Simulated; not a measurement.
# N6Sb2O6, LDA: a self-consistent calculation at fixed positions

Program: an electronic-structure code (development build), plane waves with its own PAW datasets. The cell is a known structure type with other elements put in, at an estimated volume. It was generated, and needn't be a real material.

## Input

Lengths are in Å, energies in eV and positions fractional. Keys for the starting density, mixing and convergence are left out.

```yaml
crystal:
  lattice:
    - [0.0, 3.212831, 0.0]
    - [5.470823, -1.606415, 0.0]
    - [-0.813319, 1.606415, -8.613883]
  atoms:
    - { symbol: "N", position: [0.11969, 0.79598, 0.5566] }
    - { symbol: "N", position: [0.88031, 0.20402, 0.4434] }
    - { symbol: "N", position: [0.3433, 0.89338, 0.20678] }
    - { symbol: "N", position: [0.6567, 0.10662, 0.79322] }
    - { symbol: "N", position: [0.87231, 0.6449, 0.90028] }
    - { symbol: "N", position: [0.12769, 0.3551, 0.09972] }
    - { symbol: Sb, position: [0.38102, 0.44304, 0.681] }
    - { symbol: Sb, position: [0.61898, 0.55696, 0.319] }
    - { symbol: O, position: [0.3101, 0.0292, 0.409] }
    - { symbol: O, position: [0.6899, 0.9708, 0.591] }
    - { symbol: O, position: [0.3346, 0.6872, 0.018] }
    - { symbol: O, position: [0.6654, 0.3128, 0.982] }
    - { symbol: O, position: [0.935, 0.069, 0.199] }
    - { symbol: O, position: [0.065, 0.931, 0.801] }
kpoints:
  mp_grid: { grid: [6, 4, 2], shift: [0.5, 0.0, 0.0] }
magnetization:
  spin_polarized: false
scf:
  occupations: { method: fermi_dirac }
  lower_state_search: "off"
hamiltonian:
  pseudopotentials: { kind: paw }
  xc: lda
basis:
  ecutwfc: 420
```

## Result

- Free energy: -18202.2577 eV per cell, -1300.1613 eV per atom (its zero depends on the PAW datasets)
- Energy extrapolated to zero smearing: -18202.1300 eV per cell
- Valence electrons: 96
- k-points at the start of the run: 24
- Spin: not polarised

Electrons near each atom are the smooth valence density's integral over a sphere (radii in Å: N 1.02, Sb 1.40, O 0.95). The spheres may overlap, only waves up to 11 Å⁻¹ are summed, and the values aren't ionic charges.

| Atom | Electrons |
|---|---|
| N 1 | 4.31 |
| N 2 | 4.31 |
| N 3 | 4.31 |
| N 4 | 4.31 |
| N 5 | 4.27 |
| N 6 | 4.27 |
| Sb 7 | 12.82 |
| Sb 8 | 12.82 |
| O 9 | 5.37 |
| O 10 | 5.37 |
| O 11 | 5.31 |
| O 12 | 5.31 |
| O 13 | 5.31 |
| O 14 | 5.31 |

Long-wave Fourier components of the smooth valence density, as its integral over the cell times exp(-iG·r), in electrons:

| h k l | d, Å | Re | Im |
|---|---|---|---|
| 0 0 1 | 8.614 | -4.80 | 0.00 |
| 0 1 0 | 5.447 | -2.81 | 0.00 |
| 0 1 -1 | 4.812 | -6.58 | 0.00 |
| 0 1 1 | 4.420 | -3.34 | 0.00 |
| 0 0 2 | 4.307 | -6.60 | 0.00 |
| 0 1 -2 | 3.544 | 3.66 | 0.00 |
| 0 1 2 | 3.234 | -1.71 | 0.00 |
| 1 0 0 | 3.047 | -6.90 | 0.00 |
| 1 -1 1 | 3.047 | -6.91 | 0.00 |
| 1 0 1 | 3.020 | 7.08 | 0.00 |
| 1 -1 0 | 3.020 | 7.08 | 0.00 |
| 0 0 3 | 2.871 | 9.45 | 0.00 |
| 1 0 -1 | 2.746 | 1.67 | 0.00 |
| 1 -1 2 | 2.746 | 1.68 | 0.00 |

This state isn't known to be the ground state.
